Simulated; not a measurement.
# Sr2Ag2As2, PBE with spin-orbit coupling: a self-consistent calculation at fixed positions

Program: an electronic-structure code (development build), plane waves with its own PAW datasets. The cell matches entry 7209311 of the Crystallography Open Database, at 0.993 times its volume per atom.

## Input

Lengths are in Å, energies in eV and positions fractional. Keys for the starting density, mixing and convergence are left out.

```yaml
crystal:
  lattice:
    - [4.518623, 0.0, 0.0]
    - [-2.259312, 3.913243, 0.0]
    - [0.0, 0.0, 8.272004]
  atoms:
    - { symbol: Sr, position: [0.0, 0.0, 0.0] }
    - { symbol: Sr, position: [0.0, 0.0, 0.5] }
    - { symbol: Ag, position: [0.3333, 0.6667, 0.75] }
    - { symbol: Ag, position: [0.6666, 0.3333, 0.25] }
    - { symbol: As, position: [0.3333, 0.6667, 0.25] }
    - { symbol: As, position: [0.6666, 0.3333, 0.75] }
kpoints:
  mp_grid: { grid: [5, 5, 2], shift: [0.0, 0.0, 0.5] }
magnetization:
  noncollinear: true
  spin_orbit: true
scf:
  occupations: { method: fermi_dirac, width: 0.0191 }
hamiltonian:
  pseudopotentials: { kind: paw_fr }
  xc: pbe
basis:
  ecutwfc: 420
```

## Result

- Free energy: -31992.6946 eV per cell, -5332.1158 eV per atom (its zero depends on the PAW datasets)
- Energy extrapolated to zero smearing: -31992.6946 eV per cell
- Valence electrons: 88
- k-points at the start of the run: 9
- Spin: spinor wavefunctions, with every site's spin moment under 0.01 μB

Electrons near each atom are the smooth valence density's integral over a sphere (radii in Å: Sr 1.40, Ag 1.40, As 1.40). The spheres may overlap, only waves up to 11 Å⁻¹ are summed, and the values aren't ionic charges.

| Atom | Electrons |
|---|---|
| Sr 1 | 8.03 |
| Sr 2 | 8.03 |
| Ag 3 | 18.18 |
| Ag 4 | 18.18 |
| As 5 | 14.15 |
| As 6 | 14.15 |

Long-wave Fourier components of the smooth valence density, as its integral over the cell times exp(-iG·r), in electrons:

| h k l | d, Å | Re | Im |
|---|---|---|---|
| 0 0 2 | 4.136 | -41.7 | 0.00 |
| 0 1 0 | 3.913 | -14.5 | 0.00 |
| 1 0 0 | 3.913 | -14.5 | -0.01 |
| 1 -1 0 | 3.913 | -14.5 | -0.01 |
| 0 1 1 | 3.537 | -4.93 | 0.00 |
| 0 1 -1 | 3.537 | 4.93 | 0.00 |
| 1 0 1 | 3.537 | 4.93 | 0.00 |
| 1 0 -1 | 3.537 | -4.93 | 0.00 |
| 1 -1 1 | 3.537 | -4.93 | 0.00 |
| 1 -1 -1 | 3.537 | 4.93 | 0.00 |
| 0 1 2 | 2.843 | 30.4 | 0.00 |
| 0 1 -2 | 2.843 | 30.4 | 0.00 |
| 1 0 2 | 2.843 | 30.4 | 0.01 |
| 1 0 -2 | 2.843 | 30.4 | 0.01 |

This state isn't known to be the ground state.
